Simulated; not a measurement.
# Ta2Rh4, PBE +U with spin-orbit coupling: a self-consistent calculation at fixed positions

Program: an electronic-structure code (development build), plane waves with its own PAW datasets. The cell is a known structure type with other elements put in, then strained and with its atoms displaced. It was generated, and needn't be a real material.

## Input

Lengths are in Å, energies in eV and positions fractional. Keys for the starting density, mixing and convergence are left out.

```yaml
crystal:
  lattice:
    - [0.001363, 4.704533, -0.119893]
    - [4.21422, -2.35107, 0.022576]
    - [0.042196, 0.118866, -4.700691]
  atoms:
    - { symbol: Ta, position: [0.275639, 0.074407, 0.798605] }
    - { symbol: Ta, position: [0.79087, 0.040934, 0.329287] }
    - { symbol: Rh, position: [0.976471, 0.356281, 0.756759] }
    - { symbol: Rh, position: [0.156432, 0.744843, 0.327689] }
    - { symbol: Rh, position: [0.470353, 0.387795, 0.278215] }
    - { symbol: Rh, position: [0.557859, 0.669522, 0.753004] }
kpoints:
  mp_grid: { grid: [5, 4, 4], shift: [0.0, 0.0, 0.0] }
magnetization:
  noncollinear: true
  spin_orbit: true
scf:
  occupations: { method: fermi_dirac }
hamiltonian:
  pseudopotentials: { kind: paw_fr }
  xc: pbe
  hubbard:
    projectors: all-electron-ortho-atomic
    sites: [{ species: Ta, l: d, u: 3.85, j: 0.57 }]
basis:
  ecutwfc: 420
```

## Result

- Free energy: -45521.7311 eV per cell, -7586.9552 eV per atom (its zero depends on the PAW datasets)
- Energy extrapolated to zero smearing: -45521.6229 eV per cell
- Valence electrons: 94
- k-points at the start of the run: 42
- Spin: spinor wavefunctions, with every site's spin moment under 0.01 μB

Electrons near each atom are the smooth valence density's integral over a sphere (radii in Å: Ta 1.40, Rh 1.40). The spheres may overlap, only waves up to 11 Å⁻¹ are summed, and the values aren't ionic charges.

| Atom | Electrons |
|---|---|
| Ta 1 | 11.37 |
| Ta 2 | 11.34 |
| Rh 3 | 16.73 |
| Rh 4 | 16.52 |
| Rh 5 | 16.54 |
| Rh 6 | 16.67 |

Eigenvalues of the Hubbard occupation matrices (spin and orbital together):

- Ta 1 5d: 0.25 0.25 0.33 0.33 0.35 0.35 0.45 0.45 0.51 0.51
- Ta 2 5d: 0.26 0.26 0.33 0.33 0.35 0.35 0.44 0.44 0.49 0.49

Long-wave Fourier components of the smooth valence density, as its integral over the cell times exp(-iG·r), in electrons:

| h k l | d, Å | Re | Im |
|---|---|---|---|
| 0 0 1 | 4.696 | -9.87 | 2.53 |
| 0 1 0 | 4.214 | -8.65 | -0.44 |
| 1 -1 0 | 4.105 | 3.40 | 4.44 |
| 1 0 0 | 4.105 | -4.13 | -6.96 |
| 1 0 1 | 3.175 | -5.43 | 2.98 |
| 0 1 1 | 3.165 | 3.09 | -7.89 |
| 1 -1 1 | 3.147 | -10.1 | 0.18 |
| 0 1 -1 | 3.109 | -3.26 | -0.61 |
| 1 -1 -1 | 3.037 | 16.1 | -2.19 |
| 1 0 -1 | 3.012 | 1.79 | -3.57 |
| 1 -2 0 | 2.412 | -4.24 | -0.20 |
| 1 1 0 | 2.411 | 8.87 | -4.08 |
| 2 -1 0 | 2.350 | -39.1 | 8.66 |
| 0 0 2 | 2.348 | -35.3 | 17.3 |

This state isn't known to be the ground state.
